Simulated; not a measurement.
# Os4Se8, PBE: a self-consistent calculation at fixed positions

Program: an electronic-structure code (development build), plane waves with its own PAW datasets. The cell is a known structure type with other elements put in, then strained and with its atoms displaced. It was generated, and needn't be a real material.

## Input

Lengths are in Å, energies in eV and positions fractional. Keys for the starting density, mixing and convergence are left out.

```yaml
crystal:
  lattice:
    - [8.587058, -0.013312, 0.050754]
    - [-0.011177, 7.204045, 0.017232]
    - [0.02475, 0.010009, 4.185503]
  atoms:
    - { symbol: Os, position: [0.13152, 0.294573, 0.214014] }
    - { symbol: Os, position: [0.904958, 0.75366, 0.699182] }
    - { symbol: Os, position: [0.643352, 0.244794, 0.733235] }
    - { symbol: Os, position: [0.38071, 0.762878, 0.267882] }
    - { symbol: Se, position: [0.059526, 0.883162, 0.2671] }
    - { symbol: Se, position: [0.93502, 0.098396, 0.724497] }
    - { symbol: Se, position: [0.550324, 0.616334, 0.757759] }
    - { symbol: Se, position: [0.442512, 0.393763, 0.212998] }
    - { symbol: Se, position: [0.822528, 0.464434, 0.254754] }
    - { symbol: Se, position: [0.194537, 0.512457, 0.764765] }
    - { symbol: Se, position: [0.335725, 0.040564, 0.703414] }
    - { symbol: Se, position: [0.671355, 0.998148, 0.283016] }
kpoints:
  mp_grid: { grid: [2, 3, 4], shift: [0.5, 0.0, 0.0] }
magnetization:
  spin_polarized: false
scf:
  occupations: { method: fermi_dirac }
  lower_state_search: "off"
hamiltonian:
  pseudopotentials: { kind: paw }
  xc: pbe
basis:
  ecutwfc: 420
```

## Result

- Free energy: -89280.4733 eV per cell, -7440.0394 eV per atom (its zero depends on the PAW datasets)
- Energy extrapolated to zero smearing: -89280.2999 eV per cell
- Valence electrons: 192
- k-points at the start of the run: 12
- Spin: not polarised

Electrons near each atom are the smooth valence density's integral over a sphere (radii in Å: Os 1.40, Se 1.40). The spheres may overlap, only waves up to 11 Å⁻¹ are summed, and the values aren't ionic charges.

| Atom | Electrons |
|---|---|
| Os 1 | 14.41 |
| Os 2 | 14.53 |
| Os 3 | 14.42 |
| Os 4 | 14.39 |
| Se 5 | 14.96 |
| Se 6 | 14.94 |
| Se 7 | 14.86 |
| Se 8 | 14.87 |
| Se 9 | 14.73 |
| Se 10 | 14.87 |
| Se 11 | 14.71 |
| Se 12 | 14.78 |

Long-wave Fourier components of the smooth valence density, as its integral over the cell times exp(-iG·r), in electrons:

| h k l | d, Å | Re | Im |
|---|---|---|---|
| 1 0 0 | 8.587 | -1.40 | -1.52 |
| 0 1 0 | 7.204 | -1.64 | -3.09 |
| 1 -1 0 | 5.527 | 8.59 | 3.29 |
| 1 1 0 | 5.510 | 16.4 | 7.53 |
| 2 0 0 | 4.293 | 8.89 | 3.51 |
| 0 0 1 | 4.185 | -9.01 | -0.38 |
| 1 0 1 | 3.780 | -6.33 | -5.24 |
| 1 0 -1 | 3.745 | 1.22 | -5.80 |
| 2 -1 0 | 3.693 | 19.2 | -9.94 |
| 2 1 0 | 3.683 | -12.1 | 15.0 |
| 0 1 1 | 3.626 | -12.4 | -2.95 |
| 0 1 -1 | 3.611 | -12.6 | -8.67 |
| 0 2 0 | 3.602 | 13.7 | 5.27 |
| 1 1 1 | 3.351 | -5.09 | 2.46 |

This state isn't known to be the ground state.
